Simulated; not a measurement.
# HoCu2, PBE: a self-consistent calculation at fixed positions

Program: an electronic-structure code (development build), plane waves with its own PAW datasets. The cell is a known structure type with other elements put in, at an estimated volume. It was generated, and needn't be a real material.

## Input

Lengths are in Å, energies in eV and positions fractional. Keys for the starting density, mixing and convergence are left out.

```yaml
crystal:
  lattice:
    - [4.021869, 0.0, 0.0]
    - [-2.010934, 3.483044, 0.0]
    - [0.0, 0.0, 3.871348]
  atoms:
    - { symbol: Ho, position: [0.0, 0.0, 0.0] }
    - { symbol: Cu, position: [0.3333, 0.6667, 0.5] }
    - { symbol: Cu, position: [0.6666, 0.3333, 0.5] }
kpoints:
  mp_grid: { grid: [5, 5, 5], shift: [0.0, 0.0, 0.5] }
magnetization:
  spin_polarized: false
scf:
  occupations: { method: cold, width: 0.285 }
  lower_state_search: "off"
hamiltonian:
  pseudopotentials: { kind: paw }
  xc: pbe
basis:
  ecutwfc: 420
```

## Result

- Free energy: -24567.4562 eV per cell, -8189.1521 eV per atom (its zero depends on the PAW datasets)
- Energy extrapolated to zero smearing: -24567.3826 eV per cell
- Valence electrons: 59
- k-points at the start of the run: 27
- Spin: not polarised

Electrons near each atom are the smooth valence density's integral over a sphere (radii in Å: Ho 1.40, Cu 1.40). The spheres may overlap, only waves up to 11 Å⁻¹ are summed, and the values aren't ionic charges.

| Atom | Electrons |
|---|---|
| Ho 1 | 18.88 |
| Cu 2 | 18.71 |
| Cu 3 | 18.71 |

Long-wave Fourier components of the smooth valence density, as the integral over the cell of the density times exp(-iG·r), in electrons:

| h k l | d, Å | Re | Im |
|---|---|---|---|
| 0 0 1 | 3.871 | -16.4 | 0.00 |
| 0 1 0 | 3.483 | -0.59 | 0.00 |
| 1 0 0 | 3.483 | -0.60 | 0.00 |
| 1 -1 0 | 3.483 | -0.60 | 0.00 |
| 0 1 1 | 2.589 | 25.7 | 0.00 |
| 0 1 -1 | 2.589 | 25.7 | 0.00 |
| 1 0 1 | 2.589 | 25.7 | 0.00 |
| 1 0 -1 | 2.589 | 25.7 | 0.00 |
| 1 -1 1 | 2.589 | 25.7 | 0.00 |
| 1 -1 -1 | 2.589 | 25.7 | 0.00 |
| 1 1 0 | 2.011 | 32.2 | 0.01 |
| 1 -2 0 | 2.011 | 32.2 | 0.01 |
| 2 -1 0 | 2.011 | 32.2 | 0.01 |
| 0 0 2 | 1.936 | 31.1 | 0.00 |

This state isn't known to be the ground state. Spin polarisation was switched off, and a magnetic state may lie much lower.
